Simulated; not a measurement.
# Co2Cl4, PBE: a self-consistent calculation at fixed positions

Program: an electronic-structure code (development build), plane waves with its own PAW datasets. The cell is a known structure type with other elements put in, at an estimated volume. It was generated, and needn't be a real material.

## Input

Lengths are in Å, energies in eV and positions fractional. Keys for the starting density, mixing and convergence are left out.

```yaml
crystal:
  lattice:
    - [5.68811573, 0.0, 0.0]
    - [0.0, 5.68811573, 0.0]
    - [0.0, 0.0, 3.73909241]
  atoms:
    - { symbol: Co, position: [0.0, 0.0, 0.0], spin: 3.0 }
    - { symbol: Co, position: [0.5, 0.5, 0.5], spin: -3.0 }
    - { symbol: Cl, position: [0.304, 0.304, 0.0] }
    - { symbol: Cl, position: [0.696, 0.696, 0.0] }
    - { symbol: Cl, position: [0.804, 0.196, 0.5] }
    - { symbol: Cl, position: [0.196, 0.804, 0.5] }
kpoints:
  mp_grid: { grid: [3, 3, 5], shift: [0.5, 0.5, 0.0] }
magnetization:
  spin_polarized: true
scf:
  occupations: { method: fermi_dirac }
hamiltonian:
  pseudopotentials: { kind: paw }
  xc: pbe
basis:
  ecutwfc: 420
```

## Result

- Free energy: -14573.4837 eV per cell, -2428.9140 eV per atom (its zero depends on the PAW datasets)
- Energy extrapolated to zero smearing: -14573.4257 eV per cell
- Valence electrons: 62
- k-points at the start of the run: 12
- Spin: collinear
- Total spin moment of the cell: about 0.0 μB

Electrons near each atom are the smooth valence density's integral over a sphere (radii in Å: Co 1.39, Cl 1.28). The spheres may overlap, only waves up to 11 Å⁻¹ are summed, and the values aren't ionic charges. The spin moments are the program's own, from other spheres that don't overlap.

| Atom | Electrons | Spin moment, μB |
|---|---|---|
| Co 1 | 16.12 | 2.39 |
| Co 2 | 16.12 | -2.39 |
| Cl 3 | 6.25 | -0.03 |
| Cl 4 | 6.25 | -0.03 |
| Cl 5 | 6.25 | 0.03 |
| Cl 6 | 6.25 | 0.03 |

Long-wave Fourier components of the smooth valence density, as its integral over the cell times exp(-iG·r), in electrons:

| h k l | d, Å | Re | Im |
|---|---|---|---|
| 1 1 0 | 4.022 | 30.0 | 0.00 |
| 1 -1 0 | 4.022 | 30.0 | 0.00 |
| 0 1 1 | 3.124 | 20.4 | 0.00 |
| 0 1 -1 | 3.124 | 20.4 | 0.00 |
| 1 0 1 | 3.124 | 20.4 | 0.00 |
| 1 0 -1 | 3.124 | 20.4 | 0.00 |
| 0 2 0 | 2.844 | 14.3 | 0.00 |
| 2 0 0 | 2.844 | 14.3 | 0.00 |
| 1 1 1 | 2.739 | -10.8 | 0.00 |
| 1 1 -1 | 2.739 | -10.8 | 0.00 |
| 1 -1 1 | 2.739 | 10.8 | 0.00 |
| 1 -1 -1 | 2.739 | 10.8 | 0.00 |
| 1 2 0 | 2.544 | 6.30 | 0.00 |
| 1 -2 0 | 2.544 | -6.30 | 0.00 |

This state isn't known to be the ground state.
